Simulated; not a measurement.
# Fe2Re4O8, a composed functional: a self-consistent calculation at fixed positions

Program: an electronic-structure code (development build), plane waves with its own PAW datasets. The cell is a known structure type with other elements put in, at an estimated volume. It was generated, and needn't be a real material.

## Input

Lengths are in Å, energies in eV and positions fractional. Keys for the starting density, mixing and convergence are left out.

```yaml
crystal:
  lattice:
    - [0.0, 4.129704, 4.129704]
    - [4.129704, 0.0, 4.129704]
    - [4.129704, 4.129704, 0.0]
  atoms:
    - { symbol: Fe, position: [0.125, 0.125, 0.125] }
    - { symbol: Fe, position: [0.875, 0.875, 0.875] }
    - { symbol: Re, position: [0.5, 0.5, 0.5] }
    - { symbol: Re, position: [0.0, 0.5, 0.5] }
    - { symbol: Re, position: [0.5, 0.5, 0.0] }
    - { symbol: Re, position: [0.5, 0.0, 0.5] }
    - { symbol: O, position: [0.2633, 0.2633, 0.2633] }
    - { symbol: O, position: [0.2899, 0.7367, 0.7367] }
    - { symbol: O, position: [0.2633, 0.2633, 0.7101] }
    - { symbol: O, position: [0.7367, 0.2899, 0.7367] }
    - { symbol: O, position: [0.7101, 0.2633, 0.2633] }
    - { symbol: O, position: [0.7367, 0.7367, 0.7367] }
    - { symbol: O, position: [0.2633, 0.7101, 0.2633] }
    - { symbol: O, position: [0.7367, 0.7367, 0.2899] }
kpoints:
  mp_grid: { grid: [4, 4, 4], shift: [0.0, 0.0, 0.0] }
magnetization:
  spin_polarized: false
scf:
  occupations: { method: fermi_dirac }
  lower_state_search: "off"
hamiltonian:
  pseudopotentials: { kind: paw }
  xc: { exchange: r2scan, correlation: pbesol }
basis:
  ecutwfc: 500
```

## Result

- Free energy: -57098.1611 eV per cell, -4078.4401 eV per atom (its zero depends on the PAW datasets)
- Energy extrapolated to zero smearing: -57097.9615 eV per cell
- Valence electrons: 140
- k-points at the start of the run: 8
- Spin: not polarised

Electrons near each atom are the smooth valence density's integral over a sphere (radii in Å: Fe 1.40, Re 1.40, O 0.95). The spheres may overlap, only waves up to 11 Å⁻¹ are summed, and the values aren't ionic charges.

| Atom | Electrons |
|---|---|
| Fe 1 | 15.97 |
| Fe 2 | 15.97 |
| Re 3 | 14.82 |
| Re 4 | 14.82 |
| Re 5 | 14.82 |
| Re 6 | 14.82 |
| O 7 | 6.00 |
| O 8 | 6.00 |
| O 9 | 6.00 |
| O 10 | 6.00 |
| O 11 | 6.00 |
| O 12 | 6.00 |
| O 13 | 6.00 |
| O 14 | 6.00 |

Long-wave Fourier components of the smooth valence density, as its integral over the cell times exp(-iG·r), in electrons:

| h k l | d, Å | Re | Im |
|---|---|---|---|
| 0 0 1 | 4.769 | -8.83 | 0.00 |
| 0 1 0 | 4.769 | -8.83 | 0.00 |
| 1 0 0 | 4.769 | -8.83 | 0.00 |
| 1 1 1 | 4.769 | 8.83 | 0.00 |
| 1 2 1 | 2.920 | -23.5 | 0.00 |
| 2 1 1 | 2.920 | -23.5 | 0.00 |
| 0 1 -1 | 2.920 | 23.5 | 0.00 |
| 1 0 -1 | 2.920 | 23.5 | 0.00 |
| 1 1 2 | 2.920 | -23.5 | 0.00 |
| 1 -1 0 | 2.920 | 23.5 | 0.00 |
| 0 1 2 | 2.490 | -26.4 | 0.00 |
| 0 2 1 | 2.490 | -26.4 | 0.00 |
| 1 0 2 | 2.490 | -26.4 | 0.00 |
| 1 1 -1 | 2.490 | 26.4 | 0.00 |

This state isn't known to be the ground state.
